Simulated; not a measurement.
# Mg4In8, r2SCAN: a self-consistent calculation at fixed positions

Program: an electronic-structure code (development build), plane waves with its own PAW datasets. The cell is a known structure type with other elements put in, at an estimated volume. It was generated, and needn't be a real material.

## Input

Lengths are in Å, energies in eV and positions fractional. Keys for the starting density, mixing and convergence are left out.

```yaml
crystal:
  lattice:
    - [2.9061, 5.033512, 0.0]
    - [-2.9061, 5.033512, 0.0]
    - [0.0, 0.0, 9.570379]
  atoms:
    - { symbol: Mg, position: [0.33333, 0.33334, 0.06681] }
    - { symbol: Mg, position: [0.66667, 0.66666, 0.56681] }
    - { symbol: Mg, position: [0.33333, 0.33334, 0.43319] }
    - { symbol: Mg, position: [0.66667, 0.66666, 0.93319] }
    - { symbol: In, position: [0.0, 0.0, 0.0] }
    - { symbol: In, position: [0.0, 0.0, 0.5] }
    - { symbol: In, position: [0.33977, 0.83011, 0.25] }
    - { symbol: In, position: [0.16988, 0.16989, 0.75] }
    - { symbol: In, position: [0.83012, 0.33976, 0.25] }
    - { symbol: In, position: [0.66023, 0.16989, 0.75] }
    - { symbol: In, position: [0.83012, 0.83011, 0.25] }
    - { symbol: In, position: [0.16988, 0.66024, 0.75] }
kpoints:
  mp_grid: { grid: [4, 4, 2], shift: [0.0, 0.0, 0.0] }
magnetization:
  spin_polarized: false
scf:
  occupations: { method: gaussian, width: 0.0147 }
  lower_state_search: "off"
hamiltonian:
  pseudopotentials: { kind: paw }
  xc: r2scan
basis:
  ecutwfc: 500
```

## Result

- Free energy: -52599.1469 eV per cell, -4383.2622 eV per atom (its zero depends on the PAW datasets)
- Energy extrapolated to zero smearing: -52599.1454 eV per cell
- Valence electrons: 144
- k-points at the start of the run: 8
- Spin: not polarised

Electrons near each atom are the smooth valence density's integral over a sphere (radii in Å: Mg 1.40, In 1.40). The spheres may overlap, only waves up to 11 Å⁻¹ are summed, and the values aren't ionic charges.

| Atom | Electrons |
|---|---|
| Mg 1 | 8.68 |
| Mg 2 | 8.68 |
| Mg 3 | 8.68 |
| Mg 4 | 8.68 |
| In 5 | 11.55 |
| In 6 | 11.55 |
| In 7 | 11.59 |
| In 8 | 11.59 |
| In 9 | 11.59 |
| In 10 | 11.59 |
| In 11 | 11.59 |
| In 12 | 11.59 |

Long-wave Fourier components of the smooth valence density, as the integral over the cell of the density times exp(-iG·r), in electrons:

| h k l | d, Å | Re | Im |
|---|---|---|---|
| 0 1 0 | 5.034 | 12.9 | 0.00 |
| 1 0 0 | 5.034 | 12.9 | 0.00 |
| 1 1 0 | 5.034 | 12.9 | 0.00 |
| 0 0 2 | 4.785 | -18.7 | 0.00 |
| 0 1 1 | 4.455 | 6.37 | 0.00 |
| 0 1 -1 | 4.455 | -6.37 | 0.00 |
| 1 0 1 | 4.455 | 6.37 | 0.00 |
| 1 0 -1 | 4.455 | -6.37 | 0.00 |
| 1 1 1 | 4.455 | -6.37 | 0.00 |
| 1 1 -1 | 4.455 | 6.37 | 0.00 |
| 0 1 2 | 3.468 | -0.22 | 0.00 |
| 0 1 -2 | 3.468 | -0.22 | 0.00 |
| 1 0 2 | 3.468 | -0.22 | 0.00 |
| 1 0 -2 | 3.468 | -0.22 | 0.00 |

This state isn't known to be the ground state.
